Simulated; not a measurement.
# Os4Se8, PBE: a self-consistent calculation at fixed positions

Program: an electronic-structure code (development build), plane waves with its own PAW datasets. The cell is a slab in vacuum. It was generated, and needn't be a real material.

## Input

Lengths are in Å, energies in eV and positions fractional. Keys for the starting density, mixing and convergence are left out.

```yaml
crystal:
  lattice:
    - [5.719988, 0.0, 0.0]
    - [-0.197133, 5.714706, 0.0]
    - [0.0, 0.0, 22.69535594]
  atoms:
    - { symbol: Os, position: [0.982482, 0.01755, 0.45789135] }
    - { symbol: Os, position: [0.481861, 0.998901, 0.57537936] }
    - { symbol: Os, position: [0.50196, 0.525803, 0.43698657] }
    - { symbol: Os, position: [0.938527, 0.505526, 0.56348874] }
    - { symbol: Se, position: [0.332503, 0.378458, 0.53537665] }
    - { symbol: Se, position: [0.087168, 0.572022, 0.39884502] }
    - { symbol: Se, position: [0.832969, 0.115824, 0.60115498] }
    - { symbol: Se, position: [0.656599, 0.869455, 0.48522807] }
    - { symbol: Se, position: [0.587815, 0.635251, 0.59189638] }
    - { symbol: Se, position: [0.891132, 0.362411, 0.46529267] }
    - { symbol: Se, position: [0.161047, 0.884909, 0.54208278] }
    - { symbol: Se, position: [0.387639, 0.126383, 0.40870504] }
kpoints:
  mp_grid: { grid: [3, 3, 1], shift: [0.0, 0.0, 0.0] }
magnetization:
  spin_polarized: false
scf:
  occupations: { method: fermi_dirac }
hamiltonian:
  pseudopotentials: { kind: paw }
  xc: pbe
basis:
  ecutwfc: 420
```

## Result

- Free energy: -89279.4853 eV per cell, -7439.9571 eV per atom (its zero depends on the PAW datasets)
- Energy extrapolated to zero smearing: -89279.3788 eV per cell
- Valence electrons: 192
- k-points at the start of the run: 5
- Spin: not polarised

Electrons near each atom are the smooth valence density's integral over a sphere (radii in Å: Os 1.40, Se 1.40). The spheres may overlap, only waves up to 11 Å⁻¹ are summed, and the values aren't ionic charges.

| Atom | Electrons |
|---|---|
| Os 1 | 15.69 |
| Os 2 | 15.86 |
| Os 3 | 14.94 |
| Os 4 | 15.21 |
| Se 5 | 15.30 |
| Se 6 | 15.15 |
| Se 7 | 15.49 |
| Se 8 | 15.82 |
| Se 9 | 15.69 |
| Se 10 | 16.11 |
| Se 11 | 15.98 |
| Se 12 | 15.04 |

Long-wave Fourier components of the smooth valence density, as the integral over the cell of the density times exp(-iG·r), in electrons:

| h k l | d, Å | Re | Im |
|---|---|---|---|
| 0 0 1 | 22.695 | -173 | 5.90 |
| 0 0 2 | 11.348 | 122 | -9.87 |
| 0 0 3 | 7.565 | -56.8 | 10.7 |
| 1 0 0 | 5.717 | -1.09 | 4.78 |
| 0 1 0 | 5.715 | -0.55 | -2.37 |
| 0 0 4 | 5.674 | -2.28 | -8.22 |
| 1 0 1 | 5.543 | -12.2 | -8.63 |
| 1 0 -1 | 5.543 | 13.0 | 0.22 |
| 0 1 1 | 5.542 | -3.39 | 9.24 |
| 0 1 -1 | 5.542 | 3.44 | -5.54 |
| 1 0 2 | 5.105 | 19.4 | 10.1 |
| 1 0 -2 | 5.105 | -16.1 | -4.41 |
| 0 1 2 | 5.104 | 7.98 | -11.8 |
| 0 1 -2 | 5.104 | -5.17 | 10.8 |

This state isn't known to be the ground state.
